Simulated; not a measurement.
# Fe2Br6, a composed functional: a self-consistent calculation at fixed positions

Program: an electronic-structure code (development build), plane waves with its own PAW datasets. The cell is a known structure type with other elements put in, at an estimated volume. It was generated, and needn't be a real material.

## Input

Lengths are in Å, energies in eV and positions fractional. Keys for the starting density, mixing and convergence are left out.

```yaml
crystal:
  lattice:
    - [3.23611, 5.605102, 0.0]
    - [-3.23611, 5.605102, 0.0]
    - [-3.23611, 1.868364, 6.196545]
  atoms:
    - { symbol: Fe, position: [0.33333, 0.33334, 0.99999] }
    - { symbol: Fe, position: [0.66667, 0.66666, 1.0e-05] }
    - { symbol: Br, position: [0.436, 0.486, 0.234] }
    - { symbol: Br, position: [0.078, 0.202, 0.234] }
    - { symbol: Br, position: [0.72, 0.844, 0.234] }
    - { symbol: Br, position: [0.564, 0.514, 0.766] }
    - { symbol: Br, position: [0.922, 0.798, 0.766] }
    - { symbol: Br, position: [0.28, 0.156, 0.766] }
kpoints:
  mp_grid: { grid: [4, 4, 3], shift: [0.0, 0.5, 0.5] }
magnetization:
  spin_polarized: false
scf:
  occupations: { method: fermi_dirac }
  lower_state_search: "off"
hamiltonian:
  pseudopotentials: { kind: paw }
  xc: { exchange: r2scan, correlation: pbesol }
basis:
  ecutwfc: 500
```

## Result

- Free energy: -25777.0059 eV per cell, -3222.1257 eV per atom (its zero depends on the PAW datasets)
- Energy extrapolated to zero smearing: -25776.8039 eV per cell
- Valence electrons: 74
- k-points at the start of the run: 24
- Spin: not polarised

Electrons near each atom are the smooth valence density's integral over a sphere (radii in Å: Fe 1.40, Br 1.40). The spheres may overlap, only waves up to 11 Å⁻¹ are summed, and the values aren't ionic charges.

| Atom | Electrons |
|---|---|
| Fe 1 | 15.31 |
| Fe 2 | 15.31 |
| Br 3 | 6.05 |
| Br 4 | 6.05 |
| Br 5 | 6.05 |
| Br 6 | 6.05 |
| Br 7 | 6.05 |
| Br 8 | 6.05 |

Long-wave Fourier components of the smooth valence density, as its integral over the cell times exp(-iG·r), in electrons:

| h k l | d, Å | Re | Im |
|---|---|---|---|
| 0 0 1 | 6.197 | 32.4 | 0.00 |
| 1 0 0 | 5.367 | -16.4 | 0.00 |
| 0 1 1 | 5.367 | -16.4 | 0.00 |
| 1 1 0 | 5.367 | -16.4 | 0.00 |
| 1 0 -1 | 4.800 | -15.0 | 0.00 |
| 0 1 0 | 4.800 | -15.0 | 0.00 |
| 1 1 1 | 4.800 | -15.0 | 0.00 |
| 1 0 1 | 3.578 | -11.5 | 0.00 |
| 0 1 2 | 3.578 | -11.5 | 0.00 |
| 1 1 -1 | 3.578 | -11.5 | 0.00 |
| 1 -1 -1 | 3.236 | 14.1 | 0.00 |
| 2 1 0 | 3.236 | 14.1 | 0.00 |
| 1 2 1 | 3.236 | 14.1 | 0.00 |
| 0 1 -1 | 3.098 | -10.3 | 0.00 |

This state isn't known to be the ground state.
